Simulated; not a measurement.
# LiBiF6, PBE: a self-consistent calculation at fixed positions

Program: an electronic-structure code (development build), plane waves with its own PAW datasets. The cell is strained, with displaced atoms. It was generated, and needn't be a real material.

## Input

Lengths are in Å, energies in eV and positions fractional. Keys for the starting density, mixing and convergence are left out.

```yaml
crystal:
  lattice:
    - [5.100189, 0.01199, 0.040787]
    - [-2.539711, 4.403325, 0.006574]
    - [0.029789, -2.911515, 4.63728]
  atoms:
    - { symbol: Li, position: [0.498101, 0.997442, 0.503118] }
    - { symbol: Bi, position: [0.000635, 0.002514, 0.997848] }
    - { symbol: F, position: [0.397711, 0.219648, 0.242935] }
    - { symbol: F, position: [0.031377, 0.431627, 0.24244] }
    - { symbol: F, position: [0.819763, 0.848512, 0.242322] }
    - { symbol: F, position: [0.604163, 0.781906, 0.75505] }
    - { symbol: F, position: [0.970029, 0.571137, 0.753217] }
    - { symbol: F, position: [0.184843, 0.157168, 0.756012] }
kpoints:
  mp_grid: { grid: [4, 5, 4], shift: [0.0, 0.0, 0.5] }
magnetization:
  spin_polarized: false
scf:
  occupations: { method: fermi_dirac, width: 0.0214 }
  lower_state_search: "off"
hamiltonian:
  pseudopotentials: { kind: paw }
  xc: pbe
basis:
  ecutwfc: 420
```

## Result

- Free energy: -17449.5560 eV per cell, -2181.1945 eV per atom (its zero depends on the PAW datasets)
- Energy extrapolated to zero smearing: -17449.5560 eV per cell
- Valence electrons: 60
- k-points at the start of the run: 40
- Spin: not polarised

Electrons near each atom are the smooth valence density's integral over a sphere (radii in Å: Li 1.40, Bi 1.40, F 0.96). The spheres may overlap, only waves up to 11 Å⁻¹ are summed, and the values aren't ionic charges.

| Atom | Electrons |
|---|---|
| Li 1 | 2.36 |
| Bi 2 | 14.42 |
| F 3 | 6.77 |
| F 4 | 6.78 |
| F 5 | 6.79 |
| F 6 | 6.78 |
| F 7 | 6.78 |
| F 8 | 6.80 |

Long-wave Fourier components of the smooth valence density, as the integral over the cell of the density times exp(-iG·r), in electrons:

| h k l | d, Å | Re | Im |
|---|---|---|---|
| 0 0 1 | 4.655 | 10.0 | 0.19 |
| 1 0 0 | 4.241 | 15.6 | -0.14 |
| 1 -1 0 | 4.192 | 15.7 | 0.11 |
| 0 1 -1 | 4.190 | 15.3 | -0.38 |
| 0 1 0 | 3.748 | 9.50 | -0.15 |
| 1 -1 1 | 3.739 | 10.0 | 0.27 |
| 1 0 -1 | 3.704 | 10.0 | -0.03 |
| 1 0 1 | 2.767 | 10.3 | -0.05 |
| 1 -1 -1 | 2.726 | 10.4 | 0.01 |
| 0 1 -2 | 2.721 | 10.5 | -0.34 |
| 1 1 -1 | 2.552 | -5.30 | 0.26 |
| 2 -1 0 | 2.550 | -4.98 | 0.10 |
| 1 -2 1 | 2.542 | -4.22 | -0.17 |
| 0 1 1 | 2.372 | -1.23 | -0.14 |

This state isn't known to be the ground state.
